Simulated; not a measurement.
# Hg2Ge2Sn2, PBEsol: a self-consistent calculation at fixed positions

Program: an electronic-structure code (development build), plane waves with its own PAW datasets. The cell is a known structure type with other elements put in, at an estimated volume. It was generated, and needn't be a real material.

## Input

Lengths are in Å, energies in eV and positions fractional. Keys for the starting density, mixing and convergence are left out.

```yaml
crystal:
  lattice:
    - [4.493232, 0.0, 0.0]
    - [-2.246616, 3.891257, 0.0]
    - [0.0, 0.0, 8.983691]
  atoms:
    - { symbol: Hg, position: [0.3333, 0.6667, 0.25] }
    - { symbol: Hg, position: [0.6666, 0.3333, 0.75] }
    - { symbol: Ge, position: [0.0, 0.0, 0.0] }
    - { symbol: Ge, position: [0.0, 0.0, 0.5] }
    - { symbol: Sn, position: [0.3333, 0.6667, 0.75] }
    - { symbol: Sn, position: [0.6666, 0.3333, 0.25] }
kpoints:
  mp_grid: { grid: [5, 5, 2], shift: [0.0, 0.0, 0.5] }
magnetization:
  spin_polarized: false
scf:
  occupations: { method: fermi_dirac, width: 0.1306 }
  lower_state_search: "off"
hamiltonian:
  pseudopotentials: { kind: paw }
  xc: pbesol
basis:
  ecutwfc: 420
```

## Result

- Free energy: -47739.4211 eV per cell, -7956.5702 eV per atom (its zero depends on the PAW datasets)
- Energy extrapolated to zero smearing: -47739.3277 eV per cell
- Valence electrons: 96
- k-points at the start of the run: 9
- Spin: not polarised

Electrons near each atom are the smooth valence density's integral over a sphere (radii in Å: Hg 1.40, Ge 1.40, Sn 1.40). The spheres may overlap, only waves up to 11 Å⁻¹ are summed, and the values aren't ionic charges.

| Atom | Electrons |
|---|---|
| Hg 1 | 18.73 |
| Hg 2 | 18.73 |
| Ge 3 | 12.38 |
| Ge 4 | 12.38 |
| Sn 5 | 12.32 |
| Sn 6 | 12.32 |

Long-wave Fourier components of the smooth valence density, as its integral over the cell times exp(-iG·r), in electrons:

| h k l | d, Å | Re | Im |
|---|---|---|---|
| 0 0 2 | 4.492 | -30.1 | 0.00 |
| 0 1 0 | 3.891 | -3.00 | 0.00 |
| 1 0 0 | 3.891 | -3.02 | -0.01 |
| 1 -1 0 | 3.891 | -3.02 | -0.01 |
| 0 1 1 | 3.571 | 8.43 | 0.00 |
| 0 1 -1 | 3.571 | -8.43 | 0.00 |
| 1 0 1 | 3.571 | -8.42 | 0.00 |
| 1 0 -1 | 3.571 | 8.42 | 0.00 |
| 1 -1 1 | 3.571 | 8.42 | 0.00 |
| 1 -1 -1 | 3.571 | -8.42 | 0.00 |
| 0 1 2 | 2.941 | 39.1 | 0.00 |
| 0 1 -2 | 2.941 | 39.1 | 0.00 |
| 1 0 2 | 2.941 | 39.1 | 0.01 |
| 1 0 -2 | 2.941 | 39.1 | 0.01 |

This state isn't known to be the ground state.
